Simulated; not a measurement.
# CH4, r2SCAN: a self-consistent calculation at fixed positions

Program: an electronic-structure code (development build), plane waves with its own PAW datasets. The system is an isolated atom, molecule or cluster in a periodic box.

## Input

Lengths are in Å, energies in eV and positions fractional. Keys for the starting density, mixing and convergence are left out.

```yaml
crystal:
  lattice:
    - [11.299991, 0.0, 0.0]
    - [0.0, 11.066787, 0.0]
    - [0.0, 0.0, 11.435022]
  atoms:
    - { symbol: C, position: [0.518359381, 0.503282871, 0.498693178] }
    - { symbol: H, position: [0.424770847, 0.470761094, 0.506167311] }
    - { symbol: H, position: [0.535464913, 0.551905474, 0.419754922] }
    - { symbol: H, position: [0.534048375, 0.566278222, 0.580245078] }
    - { symbol: H, position: [0.575229153, 0.433721778, 0.512875155] }
kpoints:
  mp_grid: { grid: [1, 1, 1], shift: [0.0, 0.0, 0.0] }
magnetization:
  spin_polarized: false
scf:
  occupations: { method: fixed }
  lower_state_search: "off"
hamiltonian:
  pseudopotentials: { kind: paw }
  xc: r2scan
basis:
  ecutwfc: 500
```

## Result

- Free energy: -316.4299 eV per cell, -63.2860 eV per atom (its zero depends on the PAW datasets)
- Valence electrons: 8
- k-points at the start of the run: 1
- Spin: not polarised

Electrons near each atom are the smooth valence density's integral over a sphere (radii in Å: C 1.06, H 0.66). The spheres may overlap, only waves up to 11 Å⁻¹ are summed, and the values aren't ionic charges.

| Atom | Electrons |
|---|---|
| C 1 | 4.59 |
| H 2 | 0.84 |
| H 3 | 0.90 |
| H 4 | 0.78 |
| H 5 | 0.98 |

Long-wave Fourier components of the smooth valence density, as its integral over the cell times exp(-iG·r), in electrons:

| h k l | d, Å | Re | Im |
|---|---|---|---|
| 0 0 1 | 11.435 | -7.50 | 0.08 |
| 1 0 0 | 11.300 | -7.46 | 0.86 |
| 0 1 0 | 11.067 | -7.49 | 0.22 |
| 1 0 1 | 8.038 | 6.98 | -0.85 |
| 1 0 -1 | 8.038 | 7.00 | -0.71 |
| 0 1 1 | 7.952 | 7.02 | -0.20 |
| 0 1 -1 | 7.952 | 7.04 | -0.08 |
| 1 1 0 | 7.907 | 6.93 | -1.02 |
| 1 -1 0 | 7.907 | 7.05 | -0.53 |
| 1 1 1 | 6.503 | -6.50 | 0.93 |
| 1 1 -1 | 6.503 | -6.54 | 0.83 |
| 1 -1 1 | 6.503 | -6.61 | 0.59 |
| 1 -1 -1 | 6.503 | -6.59 | 0.49 |
| 0 0 2 | 5.718 | 6.20 | -0.15 |

This state isn't known to be the ground state.
